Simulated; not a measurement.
# Ru2S2Tl, PBE: a self-consistent calculation at fixed positions

Program: an electronic-structure code (development build), plane waves with its own PAW datasets. The cell is a known structure type with other elements put in, at an estimated volume. It was generated, and needn't be a real material.

## Input

Lengths are in Å, energies in eV and positions fractional. Keys for the starting density, mixing and convergence are left out.

```yaml
crystal:
  lattice:
    - [0.0, 3.868224, 0.0]
    - [3.868224, 0.0, 0.0]
    - [1.934112, 1.934112, -6.513347]
  atoms:
    - { symbol: Ru, position: [0.75, 0.25, 0.5] }
    - { symbol: Ru, position: [0.25, 0.75, 0.5] }
    - { symbol: S, position: [0.36, 0.36, 0.28] }
    - { symbol: S, position: [0.64, 0.64, 0.72] }
    - { symbol: Tl, position: [0.0, 0.0, 0.0] }
kpoints:
  mp_grid: { grid: [5, 5, 3], shift: [0.0, 0.0, 0.0] }
magnetization:
  spin_polarized: false
scf:
  occupations: { method: fermi_dirac }
  lower_state_search: "off"
hamiltonian:
  pseudopotentials: { kind: paw }
  xc: pbe
basis:
  ecutwfc: 420
```

## Result

- Free energy: -25006.6655 eV per cell, -5001.3331 eV per atom (its zero depends on the PAW datasets)
- Energy extrapolated to zero smearing: -25006.6311 eV per cell
- Valence electrons: 57
- k-points at the start of the run: 24
- Spin: not polarised

Electrons near each atom are the smooth valence density's integral over a sphere (radii in Å: Ru 1.40, S 1.32, Tl 1.40). The spheres may overlap, only waves up to 11 Å⁻¹ are summed, and the values aren't ionic charges.

| Atom | Electrons |
|---|---|
| Ru 1 | 15.32 |
| Ru 2 | 15.32 |
| S 3 | 5.51 |
| S 4 | 5.51 |
| Tl 5 | 11.16 |

Long-wave Fourier components of the smooth valence density, as its integral over the cell times exp(-iG·r), in electrons:

| h k l | d, Å | Re | Im |
|---|---|---|---|
| 0 0 1 | 6.513 | -19.2 | 0.00 |
| 0 1 0 | 3.708 | 3.96 | 0.00 |
| 1 0 0 | 3.708 | 3.96 | 0.00 |
| 0 1 1 | 3.708 | 3.96 | 0.00 |
| 1 0 1 | 3.708 | 3.96 | 0.00 |
| 0 0 2 | 3.257 | 22.7 | 0.00 |
| 0 1 2 | 2.888 | 10.8 | 0.00 |
| 0 1 -1 | 2.888 | 10.8 | 0.00 |
| 1 0 2 | 2.888 | 10.8 | 0.00 |
| 1 0 -1 | 2.888 | 10.8 | 0.00 |
| 1 1 1 | 2.735 | -7.07 | 0.00 |
| 1 -1 0 | 2.735 | -7.07 | 0.00 |
| 1 1 0 | 2.522 | 21.1 | 0.00 |
| 1 -1 1 | 2.522 | 21.1 | 0.00 |

This state isn't known to be the ground state.
